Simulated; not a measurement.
# ZnY, a composed functional: a self-consistent calculation at fixed positions

Program: an electronic-structure code (development build), plane waves with its own PAW datasets. The cell is strained, with displaced atoms. It was generated, and needn't be a real material.

## Input

Lengths are in Å, energies in eV and positions fractional. Keys for the starting density, mixing and convergence are left out.

```yaml
crystal:
  lattice:
    - [3.776792, 0.058056, 0.023246]
    - [0.058056, 3.641783, -0.008028]
    - [0.023246, -0.008028, 3.589045]
  atoms:
    - { symbol: Zn, position: [0.546602, 0.4086, 0.402178] }
    - { symbol: "Y", position: [0.172265, 0.988054, 0.974372] }
kpoints:
  mp_grid: { grid: [5, 5, 5], shift: [0.5, 0.5, 0.5] }
magnetization:
  spin_polarized: false
scf:
  occupations: { method: fermi_dirac }
  lower_state_search: "off"
hamiltonian:
  pseudopotentials: { kind: paw }
  xc: { exchange: { pbe: 0.87, rpbe: 0.13 }, correlation: lyp }
basis:
  ecutwfc: 420
```

## Result

- Free energy: -7168.6918 eV per cell, -3584.3459 eV per atom (its zero depends on the PAW datasets)
- Energy extrapolated to zero smearing: -7168.6565 eV per cell
- Valence electrons: 23
- k-points at the start of the run: 63
- Spin: not polarised

Electrons near each atom are the smooth valence density's integral over a sphere (radii in Å: Zn 1.40, Y 1.40). The spheres may overlap, only waves up to 11 Å⁻¹ are summed, and the values aren't ionic charges.

| Atom | Electrons |
|---|---|
| Zn 1 | 11.30 |
| Y 2 | 8.90 |

Long-wave Fourier components of the smooth valence density, as its integral over the cell times exp(-iG·r), in electrons:

| h k l | d, Å | Re | Im |
|---|---|---|---|
| 1 0 0 | 3.775 | -6.05 | -3.11 |
| 0 1 0 | 3.640 | -1.50 | -4.63 |
| 0 0 1 | 3.589 | -1.39 | -4.38 |
| 1 1 0 | 2.663 | 9.92 | -1.58 |
| 1 0 1 | 2.618 | 10.0 | -1.01 |
| 1 0 -1 | 2.585 | 6.13 | -10.1 |
| 1 -1 0 | 2.580 | 6.70 | -9.79 |
| 0 1 -1 | 2.562 | 11.9 | -0.68 |
| 0 1 1 | 2.550 | 6.95 | 8.07 |
| 1 1 1 | 2.144 | -1.87 | -7.70 |
| 1 1 -1 | 2.133 | -4.96 | -0.88 |
| 1 -1 1 | 2.107 | -4.59 | -1.07 |
| 1 -1 -1 | 2.083 | 0.21 | 3.43 |
| 2 0 0 | 1.888 | 3.60 | -5.42 |

This state isn't known to be the ground state.
